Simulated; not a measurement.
# RuGa, PBE: a self-consistent calculation at fixed positions

Program: an electronic-structure code (development build), plane waves with its own PAW datasets. The cell is a crystal's, with a point defect. It was generated, and needn't be a real material.

## Input

Lengths are in Å, energies in eV and positions fractional. Keys for the starting density, mixing and convergence are left out.

```yaml
crystal:
  lattice:
    - [2.932538, 0.00817, 0.002886]
    - [0.00817, 2.922626, 0.00168]
    - [0.002886, 0.00168, 2.939818]
  atoms:
    - { symbol: Ru, position: [0.54322, 0.510307, 0.534578] }
    - { symbol: Ga, position: [0.025742, 0.96332, 0.963718] }
kpoints:
  mp_grid: { grid: [6, 6, 6], shift: [0.0, 0.5, 0.0] }
magnetization:
  spin_polarized: false
scf:
  occupations: { method: fermi_dirac }
  lower_state_search: "off"
hamiltonian:
  pseudopotentials: { kind: paw }
  xc: pbe
basis:
  ecutwfc: 420
```

## Result

- Free energy: -9661.7310 eV per cell, -4830.8655 eV per atom (its zero depends on the PAW datasets)
- Energy extrapolated to zero smearing: -9661.7009 eV per cell
- Valence electrons: 29
- k-points at the start of the run: 108
- Spin: not polarised

Electrons near each atom are the smooth valence density's integral over a sphere (radii in Å: Ru 1.40, Ga 1.40). The spheres may overlap, only waves up to 11 Å⁻¹ are summed, and the values aren't ionic charges.

| Atom | Electrons |
|---|---|
| Ru 1 | 15.61 |
| Ga 2 | 12.92 |

Long-wave Fourier components of the smooth valence density, as the integral over the cell of the density times exp(-iG·r), in electrons:

| h k l | d, Å | Re | Im |
|---|---|---|---|
| 0 0 1 | 2.940 | -0.54 | 4.14 |
| 1 0 0 | 2.933 | -0.29 | 1.12 |
| 0 1 0 | 2.923 | -0.76 | 2.69 |
| 1 0 1 | 2.078 | 12.5 | -2.39 |
| 1 1 0 | 2.076 | 12.9 | -1.53 |
| 1 0 -1 | 2.074 | 12.7 | -3.04 |
| 0 1 1 | 2.074 | 12.2 | 1.46 |
| 0 1 -1 | 2.071 | 13.2 | 0.94 |
| 1 -1 0 | 2.064 | 12.5 | -3.96 |
| 1 1 1 | 1.698 | 2.17 | 3.98 |
| 1 1 -1 | 1.694 | 1.76 | -0.45 |
| 1 -1 1 | 1.690 | 2.11 | 0.74 |
| 1 -1 -1 | 1.689 | 0.70 | -3.53 |
| 0 0 2 | 1.470 | 7.34 | 1.09 |

This state isn't known to be the ground state.
